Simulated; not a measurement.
# Fe2Ge2Pr, r2SCAN: a self-consistent calculation at fixed positions

Program: an electronic-structure code (development build), plane waves with its own PAW datasets. The cell is strained, with displaced atoms. It was generated, and needn't be a real material.

## Input

Lengths are in Å, energies in eV and positions fractional. Keys for the starting density, mixing and convergence are left out.

```yaml
crystal:
  lattice:
    - [-0.086332, 4.069454, 0.009668]
    - [4.177561, -0.086332, 0.068735]
    - [1.957141, 1.979116, -5.153274]
  atoms:
    - { symbol: Fe, position: [0.759555, 0.265945, 0.483249] }
    - { symbol: Fe, position: [0.238018, 0.75285, 0.500362] }
    - { symbol: Ge, position: [0.371675, 0.37354, 0.247592] }
    - { symbol: Ge, position: [0.613412, 0.626194, 0.763965] }
    - { symbol: Pr, position: [0.993702, 0.000704, 0.996638] }
kpoints:
  mp_grid: { grid: [5, 5, 4], shift: [0.5, 0.5, 0.0] }
magnetization:
  spin_polarized: false
scf:
  occupations: { method: methfessel_paxton, width: 0.1834 }
  lower_state_search: standard
hamiltonian:
  pseudopotentials: { kind: paw }
  xc: r2scan
basis:
  ecutwfc: 500
```

## Result

- Free energy: -24525.4752 eV per cell, -4905.0950 eV per atom (its zero depends on the PAW datasets)
- Energy extrapolated to zero smearing: -24525.4701 eV per cell
- Valence electrons: 73
- k-points at the start of the run: 51
- Spin: not polarised

Electrons near each atom are the smooth valence density's integral over a sphere (radii in Å: Fe 1.40, Ge 1.40, Pr 1.40). The spheres may overlap, only waves up to 11 Å⁻¹ are summed, and the values aren't ionic charges.

| Atom | Electrons |
|---|---|
| Fe 1 | 15.74 |
| Fe 2 | 15.72 |
| Ge 3 | 13.36 |
| Ge 4 | 13.27 |
| Pr 5 | 10.38 |

Long-wave Fourier components of the smooth valence density, as the integral over the cell of the density times exp(-iG·r), in electrons:

| h k l | d, Å | Re | Im |
|---|---|---|---|
| 0 0 1 | 5.190 | -17.7 | -1.31 |
| 0 1 0 | 3.918 | -8.97 | 0.03 |
| 0 1 1 | 3.828 | -9.26 | 0.71 |
| 1 0 0 | 3.794 | -6.66 | -0.43 |
| 1 0 1 | 3.779 | -8.79 | 0.26 |
| 1 -1 0 | 2.976 | 1.93 | -0.40 |
| 1 1 1 | 2.853 | 1.67 | 0.50 |
| 0 1 -1 | 2.709 | 19.1 | 0.12 |
| 1 0 -1 | 2.643 | 13.5 | 1.17 |
| 1 0 2 | 2.628 | 15.2 | -0.03 |
| 0 1 2 | 2.621 | 16.9 | -0.57 |
| 1 -1 1 | 2.604 | 25.5 | 2.76 |
| 0 0 2 | 2.595 | 7.19 | 3.61 |
| 1 -1 -1 | 2.560 | 26.3 | 0.53 |

This state isn't known to be the ground state. Spin polarisation was switched off, and a magnetic state may lie much lower.
